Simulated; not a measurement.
# Mo, r2SCAN: a self-consistent calculation at fixed positions

Program: an electronic-structure code (development build), plane waves with its own PAW datasets. The system is an isolated atom, molecule or cluster in a periodic box.

## Input

Lengths are in Å, energies in eV and positions fractional. Keys for the starting density, mixing and convergence are left out.

```yaml
crystal:
  lattice:
    - [10.965649, 0.0, 0.0]
    - [0.0, 11.200268, 0.0]
    - [0.0, 0.0, 10.928643]
  atoms:
    - { symbol: Mo, position: [0.5, 0.5, 0.5], spin: 6.0 }
kpoints:
  mp_grid: { grid: [1, 1, 1], shift: [0.0, 0.0, 0.0] }
magnetization:
  spin_polarized: true
scf:
  occupations: { method: gaussian, width: 0.0741 }
hamiltonian:
  pseudopotentials: { kind: paw }
  xc: r2scan
basis:
  ecutwfc: 500
```

## Result

- Free energy: -4961.9690 eV per cell, -4961.9690 eV per atom (its zero depends on the PAW datasets)
- Energy extrapolated to zero smearing: -4961.9690 eV per cell
- Valence electrons: 14
- k-points at the start of the run: 1
- Spin: collinear
- Total spin moment of the cell: about -6.0 μB

Electrons near each atom are the smooth valence density's integral over a sphere (radii in Å: Mo 1.40). The spheres may overlap, only waves up to 11 Å⁻¹ are summed, and the values aren't ionic charges. The spin moments are the program's own, from other spheres that don't overlap.

| Atom | Electrons | Spin moment, μB |
|---|---|---|
| Mo 1 | 12.25 | -6.00 |

Long-wave Fourier components of the smooth valence density, as its integral over the cell times exp(-iG·r), in electrons:

| h k l | d, Å | Re | Im |
|---|---|---|---|
| 0 1 0 | 11.200 | -13.3 | 0.00 |
| 1 0 0 | 10.966 | -13.3 | 0.00 |
| 0 0 1 | 10.929 | -13.3 | 0.00 |
| 1 1 0 | 7.835 | 12.6 | 0.00 |
| 1 -1 0 | 7.835 | 12.6 | 0.00 |
| 0 1 1 | 7.822 | 12.6 | 0.00 |
| 0 1 -1 | 7.822 | 12.6 | 0.00 |
| 1 0 1 | 7.741 | 12.6 | 0.00 |
| 1 0 -1 | 7.741 | 12.6 | 0.00 |
| 1 1 1 | 6.368 | -12.0 | 0.00 |
| 1 1 -1 | 6.368 | -12.0 | 0.00 |
| 1 -1 1 | 6.368 | -12.0 | 0.00 |
| 1 -1 -1 | 6.368 | -12.0 | 0.00 |
| 0 2 0 | 5.600 | 11.5 | 0.00 |

This state isn't known to be the ground state.
